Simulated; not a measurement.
# AuO2K2Cd4, a composed functional: a self-consistent calculation at fixed positions

Program: an electronic-structure code (development build), plane waves with its own PAW datasets. The cell is a known structure type with other elements put in, at an estimated volume. It was generated, and needn't be a real material.

## Input

Lengths are in Å, energies in eV and positions fractional. Keys for the starting density, mixing and convergence are left out.

```yaml
crystal:
  lattice:
    - [-3.431979, 3.431979, 4.296111]
    - [3.431979, -3.431979, 4.296111]
    - [3.431979, 3.431979, -4.296111]
  atoms:
    - { symbol: Au, position: [0.0, 0.0, 0.0] }
    - { symbol: O, position: [0.212, 0.212, 0.0] }
    - { symbol: O, position: [0.788, 0.788, 0.0] }
    - { symbol: K, position: [0.75, 0.25, 0.5] }
    - { symbol: K, position: [0.25, 0.75, 0.5] }
    - { symbol: Cd, position: [0.23, 0.23, 0.46] }
    - { symbol: Cd, position: [0.23, 0.77, 0.0] }
    - { symbol: Cd, position: [0.77, 0.77, 0.54] }
    - { symbol: Cd, position: [0.77, 0.23, 0.0] }
kpoints:
  mp_grid: { grid: [2, 2, 2], shift: [0, 0, 0] }
magnetization:
  spin_polarized: false
scf:
  occupations: { method: methfessel_paxton, width: 0.0973 }
hamiltonian:
  pseudopotentials: { kind: paw }
  xc:
    exchange: pbe
    correlation: pbe
    exx: { coeff: 0.123, omega: 0.237 }
basis:
  ecutwfc: 420
```

## Result

The hybrid ran on the mesh above. Its free energy and density were then corrected to a 4×4×4 mesh, by adding the change that a PBE run showed between the two meshes.

- Free energy: -50373.7350 eV per cell, -5597.0817 eV per atom (its zero depends on the PAW datasets)
- Valence electrons: 129
- k-points at the start of the run: 4
- Spin: not polarised

Electrons near each atom are the smooth valence density's integral over a sphere (radii in Å: Au 1.40, O 0.95, K 1.40, Cd 1.40). The spheres may overlap, only waves up to 11 Å⁻¹ are summed, and the values aren't ionic charges.

| Atom | Electrons |
|---|---|
| Au 1 | 19.74 |
| O 2 | 5.67 |
| O 3 | 5.67 |
| K 4 | 7.90 |
| K 5 | 7.90 |
| Cd 6 | 19.02 |
| Cd 7 | 19.02 |
| Cd 8 | 19.02 |
| Cd 9 | 19.02 |

Long-wave Fourier components of the smooth valence density, as its integral over the cell times exp(-iG·r), in electrons:

| h k l | d, Å | Re | Im |
|---|---|---|---|
| 0 1 0 | 5.363 | 27.3 | 0.00 |
| 0 1 -1 | 5.363 | 27.3 | 0.00 |
| 1 0 0 | 5.363 | 27.3 | 0.00 |
| 1 0 -1 | 5.363 | 27.3 | 0.00 |
| 0 0 1 | 4.854 | 14.0 | 0.00 |
| 1 -1 0 | 4.854 | 14.0 | 0.00 |
| 1 1 -1 | 4.296 | 57.1 | 0.00 |
| 1 -1 1 | 3.432 | -22.4 | 0.00 |
| 1 -1 -1 | 3.432 | -22.4 | 0.00 |
| 0 2 -1 | 3.217 | 15.4 | 0.00 |
| 1 1 0 | 3.217 | 15.4 | 0.00 |
| 1 1 -2 | 3.217 | 15.4 | 0.00 |
| 2 0 -1 | 3.217 | 15.4 | 0.00 |
| 0 1 1 | 2.891 | 6.87 | 0.00 |

This state isn't known to be the ground state.
